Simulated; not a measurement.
# Al2C2Mg, a composed functional: a self-consistent calculation at fixed positions

Program: an electronic-structure code (development build), plane waves with its own PAW datasets. The cell matches entry 4030910 of the Crystallography Open Database, at 1.049 times its volume per atom.

## Input

Lengths are in Å, energies in eV and positions fractional. Keys for the starting density, mixing and convergence are left out.

```yaml
crystal:
  lattice:
    - [3.430854, 0.0, 0.0]
    - [-1.715427, 2.971209, 0.0]
    - [0.0, 0.0, 5.909766]
  atoms:
    - { symbol: Al, position: [0.33333, 0.66667, 0.3773] }
    - { symbol: Al, position: [0.66667, 0.33333, 0.6227] }
    - { symbol: C, position: [0.33333, 0.66667, 0.7346] }
    - { symbol: C, position: [0.66667, 0.33333, 0.2654] }
    - { symbol: Mg, position: [0.0, 0.0, 0.0] }
kpoints:
  mp_grid: { grid: [4, 4, 2], shift: [0, 0, 0] }
magnetization:
  spin_polarized: false
scf:
  occupations: { method: fermi_dirac }
hamiltonian:
  pseudopotentials: { kind: paw }
  xc: { preset: r2scan0, exx: 0.254 }
basis:
  ecutwfc: 500
```

## Result

The hybrid ran on the mesh above. Its free energy and density were then corrected to a 6×6×3 mesh, by adding the change that an r2SCAN run showed between the two meshes.

- Free energy: -3510.1302 eV per cell, -702.0260 eV per atom (its zero depends on the PAW datasets)
- Valence electrons: 24
- k-points at the start of the run: 8
- Spin: not polarised

Electrons near each atom are the smooth valence density's integral over a sphere (radii in Å: Al 1.40, C 1.06, Mg 1.40). The spheres may overlap, only waves up to 11 Å⁻¹ are summed, and the values aren't ionic charges.

| Atom | Electrons |
|---|---|
| Al 1 | 2.91 |
| Al 2 | 2.91 |
| C 3 | 3.88 |
| C 4 | 3.88 |
| Mg 5 | 8.90 |

Long-wave Fourier components of the smooth valence density, as its integral over the cell times exp(-iG·r), in electrons:

| h k l | d, Å | Re | Im |
|---|---|---|---|
| 0 0 1 | 5.910 | 5.35 | 0.00 |
| 1 0 0 | 2.971 | 4.05 | 0.00 |
| 0 1 0 | 2.971 | 4.05 | 0.00 |
| 1 -1 0 | 2.971 | 4.05 | 0.00 |
| 0 0 2 | 2.955 | 2.18 | 0.00 |
| 1 0 1 | 2.655 | 10.6 | 0.00 |
| 1 0 -1 | 2.655 | 3.72 | 0.00 |
| 0 1 1 | 2.655 | 3.72 | 0.00 |
| 0 1 -1 | 2.655 | 10.6 | 0.00 |
| 1 -1 1 | 2.655 | 3.72 | 0.00 |
| 1 -1 -1 | 2.655 | 10.6 | 0.00 |
| 0 1 2 | 2.095 | 7.75 | 0.00 |
| 0 1 -2 | 2.095 | 6.57 | 0.00 |
| 1 0 2 | 2.095 | 6.57 | 0.00 |

This state isn't known to be the ground state.
